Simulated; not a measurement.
# SbLuRu, r2SCAN: a self-consistent calculation at fixed positions

Program: an electronic-structure code (development build), plane waves with its own PAW datasets. The cell is a known structure type with other elements put in, then strained and with its atoms displaced. It was generated, and needn't be a real material.

## Input

Lengths are in Å, energies in eV and positions fractional. Keys for the starting density, mixing and convergence are left out.

```yaml
crystal:
  lattice:
    - [0.015652, 3.198462, 3.228874]
    - [3.197877, -0.053358, 3.297884]
    - [3.070351, 3.139946, 0.074168]
  atoms:
    - { symbol: Sb, position: [0.996479, 0.001761, 0.997398] }
    - { symbol: Lu, position: [0.495095, 0.495579, 0.496437] }
    - { symbol: Ru, position: [0.250822, 0.252019, 0.228567] }
kpoints:
  mp_grid: { grid: [5, 5, 5], shift: [0.5, 0.5, 0.5] }
magnetization:
  spin_polarized: false
scf:
  occupations: { method: fermi_dirac }
  lower_state_search: "off"
hamiltonian:
  pseudopotentials: { kind: paw }
  xc: r2scan
basis:
  ecutwfc: 500
```

## Result

- Free energy: -27135.1776 eV per cell, -9045.0592 eV per atom (its zero depends on the PAW datasets)
- Energy extrapolated to zero smearing: -27135.1261 eV per cell
- Valence electrons: 56
- k-points at the start of the run: 63
- Spin: not polarised

Electrons near each atom are the smooth valence density's integral over a sphere (radii in Å: Sb 1.40, Lu 1.40, Ru 1.40). The spheres may overlap, only waves up to 11 Å⁻¹ are summed, and the values aren't ionic charges.

| Atom | Electrons |
|---|---|
| Sb 1 | 13.29 |
| Lu 2 | 23.07 |
| Ru 3 | 15.44 |

Long-wave Fourier components of the smooth valence density, as its integral over the cell times exp(-iG·r), in electrons:

| h k l | d, Å | Re | Im |
|---|---|---|---|
| 0 1 0 | 3.771 | -8.96 | -12.3 |
| 1 1 1 | 3.686 | -10.1 | 10.1 |
| 1 0 0 | 3.663 | -8.82 | -11.8 |
| 0 0 1 | 3.572 | -7.20 | -11.4 |
| 1 1 0 | 3.224 | 16.9 | 1.34 |
| 1 0 1 | 3.194 | 16.9 | -0.03 |
| 0 1 1 | 3.123 | 16.7 | -0.30 |
| 1 2 1 | 2.295 | 28.1 | 2.40 |
| 1 -1 0 | 2.274 | 27.9 | 0.32 |
| 2 1 1 | 2.272 | 27.8 | 2.70 |
| 0 1 -1 | 2.266 | 27.8 | -1.14 |
| 1 1 2 | 2.194 | 26.6 | 3.36 |
| 1 0 -1 | 2.194 | 26.8 | -0.78 |
| 1 2 0 | 1.967 | -6.43 | 4.47 |

This state isn't known to be the ground state.
